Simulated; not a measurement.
# Ru2Fe2O6, a composed functional: a self-consistent calculation at fixed positions

Program: an electronic-structure code (development build), plane waves with its own PAW datasets. The cell is a known structure type with other elements put in, then strained and with its atoms displaced. It was generated, and needn't be a real material.

## Input

Lengths are in Å, energies in eV and positions fractional. Keys for the starting density, mixing and convergence are left out.

```yaml
crystal:
  lattice:
    - [2.498796, 4.31666, -0.015397]
    - [-2.50642, 4.321061, -0.025647]
    - [-2.494483, 1.420095, 4.528398]
  atoms:
    - { symbol: Ru, position: [0.350096, 0.286375, 0.061338] }
    - { symbol: Ru, position: [0.621178, 0.749337, 0.91187] }
    - { symbol: Fe, position: [0.110369, 0.702008, 0.462428] }
    - { symbol: Fe, position: [0.887492, 0.271823, 0.569026] }
    - { symbol: O, position: [0.498708, 0.219456, 0.74975] }
    - { symbol: O, position: [0.291716, 0.786931, 0.758042] }
    - { symbol: O, position: [0.946824, 0.498804, 0.752991] }
    - { symbol: O, position: [0.4546, 0.789974, 0.253367] }
    - { symbol: O, position: [0.773976, 0.192022, 0.23668] }
    - { symbol: O, position: [0.04528, 0.493575, 0.236968] }
kpoints:
  mp_grid: { grid: [5, 5, 4], shift: [0.5, 0.0, 0.0] }
magnetization:
  spin_polarized: false
scf:
  occupations: { method: methfessel_paxton, width: 0.0327 }
  lower_state_search: "off"
hamiltonian:
  pseudopotentials: { kind: paw }
  xc: { exchange: { b88: 0.7, rpw86: 0.3 }, correlation: pbesol }
basis:
  ecutwfc: 420
```

## Result

- Free energy: -24237.3538 eV per cell, -2423.7354 eV per atom (its zero depends on the PAW datasets)
- Energy extrapolated to zero smearing: -24237.3538 eV per cell
- Valence electrons: 100
- k-points at the start of the run: 51
- Spin: not polarised

Electrons near each atom are the smooth valence density's integral over a sphere (radii in Å: Ru 1.40, Fe 1.40, O 0.95). The spheres may overlap, only waves up to 11 Å⁻¹ are summed, and the values aren't ionic charges.

| Atom | Electrons |
|---|---|
| Ru 1 | 15.90 |
| Ru 2 | 16.36 |
| Fe 3 | 16.50 |
| Fe 4 | 16.04 |
| O 5 | 5.84 |
| O 6 | 5.88 |
| O 7 | 5.80 |
| O 8 | 5.68 |
| O 9 | 5.71 |
| O 10 | 5.74 |

Long-wave Fourier components of the smooth valence density, as its integral over the cell times exp(-iG·r), in electrons:

| h k l | d, Å | Re | Im |
|---|---|---|---|
| 0 0 1 | 4.540 | -2.18 | 4.30 |
| 1 1 0 | 4.128 | -4.98 | -0.50 |
| 1 0 0 | 4.123 | 3.58 | -2.40 |
| 0 1 1 | 4.120 | 0.42 | -1.12 |
| 0 1 0 | 3.670 | -12.7 | -0.32 |
| 1 0 -1 | 3.654 | -22.8 | 0.91 |
| 1 1 1 | 3.632 | -12.7 | -1.69 |
| 1 1 -1 | 2.686 | -28.1 | 0.20 |
| 1 0 1 | 2.674 | -30.5 | -2.75 |
| 0 1 2 | 2.667 | -28.5 | 1.48 |
| 1 -1 -1 | 2.503 | 22.8 | 1.74 |
| 1 2 1 | 2.498 | 26.0 | 0.65 |
| 2 1 0 | 2.494 | 24.9 | 3.30 |
| 0 1 -1 | 2.315 | 2.46 | -0.91 |

This state isn't known to be the ground state.
